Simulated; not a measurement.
# Tl6I2As2, Hartree-Fock: a self-consistent calculation at fixed positions

Program: an electronic-structure code (development build), plane waves with its own PAW datasets. The cell is a known structure type with other elements put in, at an estimated volume. It was generated, and needn't be a real material.

## Input

Lengths are in Å, energies in eV and positions fractional. Keys for the starting density, mixing and convergence are left out.

```yaml
crystal:
  lattice:
    - [3.644398, 6.312282, 0.0]
    - [-3.644398, 6.312282, 0.0]
    - [0.0, 0.0, 6.486348]
  atoms:
    - { symbol: Tl, position: [0.16078, 0.16078, 0.25] }
    - { symbol: Tl, position: [0.83922, 0.32156, 0.75] }
    - { symbol: Tl, position: [0.67844, 0.16078, 0.25] }
    - { symbol: Tl, position: [0.83922, 0.83922, 0.75] }
    - { symbol: Tl, position: [0.16078, 0.67844, 0.25] }
    - { symbol: Tl, position: [0.32156, 0.83922, 0.75] }
    - { symbol: I, position: [0.66667, 0.66666, 0.25] }
    - { symbol: I, position: [0.33333, 0.33334, 0.75] }
    - { symbol: As, position: [0.0, 0.0, 0.0] }
    - { symbol: As, position: [0.0, 0.0, 0.5] }
kpoints:
  mp_grid: { grid: [2, 2, 2], shift: [0, 0, 0] }
magnetization:
  spin_polarized: false
scf:
  occupations: { method: methfessel_paxton, width: 0.2543 }
hamiltonian:
  pseudopotentials: { kind: paw }
  xc: hf
basis:
  ecutwfc: 420
```

## Result

The hybrid ran on the mesh above. Its free energy and density were then corrected to a 3×3×3 mesh, by adding the change that a PBE run showed between the two meshes.

- Free energy: -92396.0796 eV per cell, -9239.6080 eV per atom (its zero depends on the PAW datasets)
- Valence electrons: 142
- k-points at the start of the run: 4
- Spin: not polarised

Electrons near each atom are the smooth valence density's integral over a sphere (radii in Å: Tl 1.40, I 1.40, As 1.40). The spheres may overlap, only waves up to 11 Å⁻¹ are summed, and the values aren't ionic charges.

| Atom | Electrons |
|---|---|
| Tl 1 | 11.34 |
| Tl 2 | 11.34 |
| Tl 3 | 11.34 |
| Tl 4 | 11.34 |
| Tl 5 | 11.34 |
| Tl 6 | 11.34 |
| I 7 | 15.10 |
| I 8 | 15.10 |
| As 9 | 14.52 |
| As 10 | 14.52 |

Long-wave Fourier components of the smooth valence density, as its integral over the cell times exp(-iG·r), in electrons:

| h k l | d, Å | Re | Im |
|---|---|---|---|
| 1 0 0 | 6.312 | 25.7 | 0.00 |
| 0 1 0 | 6.312 | 25.7 | 0.00 |
| 1 1 0 | 6.312 | 25.7 | 0.00 |
| 0 1 1 | 4.524 | 7.70 | 0.00 |
| 0 1 -1 | 4.524 | -7.70 | 0.00 |
| 1 0 1 | 4.524 | 7.70 | 0.00 |
| 1 0 -1 | 4.524 | -7.70 | 0.00 |
| 1 1 1 | 4.524 | -7.70 | 0.00 |
| 1 1 -1 | 4.524 | 7.70 | 0.00 |
| 1 -1 0 | 3.644 | 30.1 | 0.00 |
| 2 1 0 | 3.644 | 30.1 | 0.00 |
| 1 2 0 | 3.644 | 30.1 | 0.00 |
| 0 0 2 | 3.243 | -45.2 | 0.00 |
| 2 0 0 | 3.156 | -11.5 | 0.00 |

This state isn't known to be the ground state.
